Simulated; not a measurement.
# Be, a composed functional: a self-consistent calculation at fixed positions

Program: an electronic-structure code (development build), plane waves with its own PAW datasets. The cell is a known structure type with other elements put in, at an estimated volume. It was generated, and needn't be a real material.

## Input

Lengths are in Å, energies in eV and positions fractional. Keys for the starting density, mixing and convergence are left out.

```yaml
crystal:
  lattice:
    - [-1.331817, 1.331817, 1.331817]
    - [1.331817, -1.331817, 1.331817]
    - [1.331817, 1.331817, -1.331817]
  atoms:
    - { symbol: Be, position: [0.0, 0.0, 0.0] }
kpoints:
  mp_grid: { grid: [9, 9, 9], shift: [0.5, 0.5, 0.5] }
magnetization:
  spin_polarized: false
scf:
  occupations: { method: cold, width: 0.0216 }
  lower_state_search: "off"
hamiltonian:
  pseudopotentials: { kind: paw }
  xc: { exchange: r2scan, correlation: pbe }
basis:
  ecutwfc: 500
```

## Result

- Free energy: -93.1601 eV per cell, -93.1601 eV per atom (its zero depends on the PAW datasets)
- Energy extrapolated to zero smearing: -93.1601 eV per cell
- Valence electrons: 2
- k-points at the start of the run: 35
- Spin: not polarised

Electrons near each atom are the smooth valence density's integral over a sphere (radii in Å: Be 1.31). The spheres may overlap, only waves up to 11 Å⁻¹ are summed, and the values aren't ionic charges.

| Atom | Electrons |
|---|---|
| Be 1 | 1.99 |

Long-wave Fourier components of the smooth valence density, as its integral over the cell times exp(-iG·r), in electrons:

| h k l | d, Å | Re | Im |
|---|---|---|---|
| 0 0 1 | 1.883 | -0.03 | 0.00 |
| 0 1 0 | 1.883 | -0.03 | 0.00 |
| 0 1 -1 | 1.883 | -0.03 | 0.00 |
| 1 0 0 | 1.883 | -0.03 | 0.00 |
| 1 0 -1 | 1.883 | -0.03 | 0.00 |
| 1 -1 0 | 1.883 | -0.03 | 0.00 |
| 1 1 -1 | 1.332 | -0.04 | 0.00 |
| 1 -1 1 | 1.332 | -0.04 | 0.00 |
| 1 -1 -1 | 1.332 | -0.04 | 0.00 |
| 0 1 1 | 1.087 | -0.02 | 0.00 |
| 0 1 -2 | 1.087 | -0.02 | 0.00 |
| 0 2 -1 | 1.087 | -0.02 | 0.00 |
| 1 0 1 | 1.087 | -0.02 | 0.00 |
| 1 0 -2 | 1.087 | -0.02 | 0.00 |

This state isn't known to be the ground state.
